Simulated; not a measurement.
# Au3Cl6Sc, PBE: a self-consistent calculation at fixed positions

Program: an electronic-structure code (development build), plane waves with its own PAW datasets. The cell is a known structure type with other elements put in, then strained and with its atoms displaced. It was generated, and needn't be a real material.

## Input

Lengths are in Å, energies in eV and positions fractional. Keys for the starting density, mixing and convergence are left out.

```yaml
crystal:
  lattice:
    - [-0.003094, 4.81688, 4.927731]
    - [4.904939, -0.028992, 4.953629]
    - [4.889013, 4.826853, -0.013067]
  atoms:
    - { symbol: Au, position: [0.256047, 0.249685, 0.259553] }
    - { symbol: Au, position: [0.751422, 0.772476, 0.760167] }
    - { symbol: Au, position: [0.519008, 0.49709, 0.48976] }
    - { symbol: Cl, position: [0.239427, 0.803895, 0.753575] }
    - { symbol: Cl, position: [0.783938, 0.244833, 0.751652] }
    - { symbol: Cl, position: [0.760885, 0.234755, 0.220407] }
    - { symbol: Cl, position: [0.231265, 0.761426, 0.251214] }
    - { symbol: Cl, position: [0.769864, 0.760798, 0.212436] }
    - { symbol: Cl, position: [0.234665, 0.205324, 0.786636] }
    - { symbol: Sc, position: [0.00982, 0.987038, 0.001026] }
kpoints:
  mp_grid: { grid: [3, 3, 3], shift: [0.0, 0.0, 0.5] }
magnetization:
  spin_polarized: false
scf:
  occupations: { method: fermi_dirac }
  lower_state_search: "off"
hamiltonian:
  pseudopotentials: { kind: paw }
  xc: pbe
basis:
  ecutwfc: 420
```

## Result

- Free energy: -48062.7943 eV per cell, -4806.2794 eV per atom (its zero depends on the PAW datasets)
- Energy extrapolated to zero smearing: -48062.7449 eV per cell
- Valence electrons: 110
- k-points at the start of the run: 14
- Spin: not polarised

Electrons near each atom are the smooth valence density's integral over a sphere (radii in Å: Au 1.40, Cl 1.28, Sc 1.40). The spheres may overlap, only waves up to 11 Å⁻¹ are summed, and the values aren't ionic charges.

| Atom | Electrons |
|---|---|
| Au 1 | 17.42 |
| Au 2 | 17.42 |
| Au 3 | 17.66 |
| Cl 4 | 6.35 |
| Cl 5 | 6.28 |
| Cl 6 | 6.27 |
| Cl 7 | 6.28 |
| Cl 8 | 6.27 |
| Cl 9 | 6.30 |
| Sc 10 | 10.61 |

Long-wave Fourier components of the smooth valence density, as its integral over the cell times exp(-iG·r), in electrons:

| h k l | d, Å | Re | Im |
|---|---|---|---|
| 0 1 0 | 5.678 | 0.12 | 0.13 |
| 0 0 1 | 5.653 | -3.27 | -0.98 |
| 1 0 0 | 5.638 | -3.68 | 1.27 |
| 1 1 1 | 5.633 | -4.34 | 0.83 |
| 1 1 0 | 4.947 | 4.11 | -1.52 |
| 0 1 1 | 4.899 | 4.51 | 7.30 |
| 1 0 1 | 4.836 | 3.87 | 2.57 |
| 1 2 1 | 3.485 | 38.4 | -6.63 |
| 1 0 -1 | 3.476 | 38.2 | -1.31 |
| 0 1 -1 | 3.472 | 38.4 | -2.57 |
| 1 -1 0 | 3.448 | 38.0 | -3.34 |
| 2 1 1 | 3.445 | 37.5 | -7.04 |
| 1 1 2 | 3.435 | 37.5 | -4.02 |
| 1 2 0 | 2.984 | -9.36 | 0.92 |

This state isn't known to be the ground state.
